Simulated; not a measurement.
# Au6As6Sr3, r2SCAN: a self-consistent calculation at fixed positions

Program: an electronic-structure code (development build), plane waves with its own PAW datasets. The system is an isolated atom, molecule or cluster in a periodic box.

## Input

Lengths are in Å, energies in eV and positions fractional. Keys for the starting density, mixing and convergence are left out.

```yaml
crystal:
  lattice:
    - [15.557398, 0.0, 0.0]
    - [0.0, 15.557398, 0.0]
    - [0.0, 0.0, 15.557398]
  atoms:
    - { symbol: Au, position: [0.355172635, 0.416400583, 0.632550631] }
    - { symbol: Au, position: [0.499985519, 0.332776084, 0.367449369] }
    - { symbol: As, position: [0.355172635, 0.416400583, 0.367449369] }
    - { symbol: As, position: [0.499985519, 0.332776084, 0.632550631] }
    - { symbol: Au, position: [0.355172635, 0.583599417, 0.367449369] }
    - { symbol: As, position: [0.355172635, 0.583599417, 0.632550631] }
    - { symbol: Au, position: [0.644798402, 0.416400583, 0.632550631] }
    - { symbol: As, position: [0.644798402, 0.416400583, 0.367449369] }
    - { symbol: Sr, position: [0.5, 0.5, 0.234898737] }
    - { symbol: Sr, position: [0.5, 0.5, 0.5] }
    - { symbol: Au, position: [0.499985519, 0.667223916, 0.632550631] }
    - { symbol: Au, position: [0.644798402, 0.583599417, 0.367449369] }
    - { symbol: As, position: [0.499985519, 0.667223916, 0.367449369] }
    - { symbol: As, position: [0.644798402, 0.583599417, 0.632550631] }
    - { symbol: Sr, position: [0.5, 0.5, 0.765101263] }
kpoints:
  mp_grid: { grid: [1, 1, 1], shift: [0.0, 0.0, 0.0] }
magnetization:
  spin_polarized: false
scf:
  occupations: { method: fermi_dirac }
  lower_state_search: "off"
hamiltonian:
  pseudopotentials: { kind: paw }
  xc: r2scan
basis:
  ecutwfc: 500
```

## Result

- Free energy: -118825.6563 eV per cell, -7921.7104 eV per atom (its zero depends on the PAW datasets)
- Energy extrapolated to zero smearing: -118825.2704 eV per cell
- Valence electrons: 234
- k-points at the start of the run: 1
- Spin: not polarised

Electrons near each atom are the smooth valence density's integral over a sphere (radii in Å: Au 1.40, As 1.40, Sr 1.40). The spheres may overlap, only waves up to 11 Å⁻¹ are summed, and the values aren't ionic charges.

| Atom | Electrons |
|---|---|
| Au 1 | 17.75 |
| Au 2 | 17.75 |
| As 3 | 13.86 |
| As 4 | 13.86 |
| Au 5 | 17.75 |
| As 6 | 13.86 |
| Au 7 | 17.75 |
| As 8 | 13.86 |
| Sr 9 | 7.95 |
| Sr 10 | 8.02 |
| Au 11 | 17.75 |
| Au 12 | 17.75 |
| As 13 | 13.86 |
| As 14 | 13.86 |
| Sr 15 | 7.95 |

Long-wave Fourier components of the smooth valence density, as its integral over the cell times exp(-iG·r), in electrons:

| h k l | d, Å | Re | Im |
|---|---|---|---|
| 0 0 1 | 15.557 | -143 | 0.00 |
| 0 1 0 | 15.557 | -177 | 0.00 |
| 1 0 0 | 15.557 | -177 | -0.01 |
| 0 1 1 | 11.001 | 107 | 0.00 |
| 0 1 -1 | 11.001 | 106 | 0.00 |
| 1 0 1 | 11.001 | 106 | 0.01 |
| 1 0 -1 | 11.001 | 106 | 0.01 |
| 1 1 0 | 11.001 | 129 | 0.01 |
| 1 -1 0 | 11.001 | 129 | 0.01 |
| 1 1 1 | 8.982 | -74.0 | -0.01 |
| 1 1 -1 | 8.982 | -76.4 | -0.01 |
| 1 -1 1 | 8.982 | -76.4 | -0.01 |
| 1 -1 -1 | 8.982 | -74.0 | -0.01 |
| 0 0 2 | 7.779 | -26.5 | 0.00 |

This state isn't known to be the ground state.
